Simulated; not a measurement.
# AuCrS2, RPBE +U: a self-consistent calculation at fixed positions

Program: an electronic-structure code (development build), plane waves with its own PAW datasets. The cell is strained, with displaced atoms. It was generated, and needn't be a real material.

## Input

Lengths are in Å, energies in eV and positions fractional. Keys for the starting density, mixing and convergence are left out.

```yaml
crystal:
  lattice:
    - [1.783577, 3.056166, 0.002675]
    - [-1.77118, 3.049008, -0.002897]
    - [-1.763865, 1.013684, 7.228617]
  atoms:
    - { symbol: Au, position: [0.796649, 0.355246, 0.513632] }
    - { symbol: Cr, position: [0.266236, 0.329538, 0.998401] }
    - { symbol: S, position: [0.935489, 0.074963, 0.81358] }
    - { symbol: S, position: [0.756701, 0.548404, 0.176693] }
kpoints:
  mp_grid: { grid: [6, 6, 3], shift: [0.5, 0.0, 0.5] }
magnetization:
  spin_polarized: false
scf:
  occupations: { method: fermi_dirac }
  lower_state_search: "off"
hamiltonian:
  pseudopotentials: { kind: paw }
  xc: rpbe
  hubbard:
    projectors: all-electron-ortho-atomic
    sites: [{ species: Cr, l: d, u_eff: 6.55 }]
basis:
  ecutwfc: 420
```

## Result

- Free energy: -18351.5409 eV per cell, -4587.8852 eV per atom (its zero depends on the PAW datasets)
- Energy extrapolated to zero smearing: -18351.5028 eV per cell
- Valence electrons: 45
- k-points at the start of the run: 54
- Spin: not polarised

Electrons near each atom are the smooth valence density's integral over a sphere (radii in Å: Au 1.40, Cr 1.40, S 1.32). The spheres may overlap, only waves up to 11 Å⁻¹ are summed, and the values aren't ionic charges.

| Atom | Electrons |
|---|---|
| Au 1 | 17.89 |
| Cr 2 | 13.46 |
| S 3 | 5.63 |
| S 4 | 5.49 |

Eigenvalues of the Hubbard occupation matrices (for one spin):

- Cr 2 3d: 0.07 0.22 0.28 0.89 0.96

Long-wave Fourier components of the smooth valence density, as its integral over the cell times exp(-iG·r), in electrons:

| h k l | d, Å | Re | Im |
|---|---|---|---|
| 0 0 1 | 7.231 | -0.09 | 1.74 |
| 0 0 2 | 3.616 | 19.2 | -2.39 |
| 1 0 0 | 3.048 | 5.09 | 5.66 |
| 0 1 1 | 3.035 | 5.18 | 4.69 |
| 1 1 0 | 3.023 | 0.69 | -6.91 |
| 1 0 -1 | 2.958 | -3.76 | -21.0 |
| 0 1 0 | 2.953 | -11.6 | -17.6 |
| 1 1 1 | 2.938 | -14.8 | 17.0 |
| 1 0 1 | 2.680 | -2.72 | -15.3 |
| 0 1 2 | 2.666 | -10.6 | -11.4 |
| 1 1 -1 | 2.660 | -11.7 | 9.41 |
| 0 1 -1 | 2.507 | -0.07 | -1.98 |
| 1 0 -2 | 2.507 | -1.90 | -1.10 |
| 1 1 2 | 2.497 | -4.74 | -1.45 |

A later search on this cell and these settings reached a lower state, so the state above isn't the ground state.
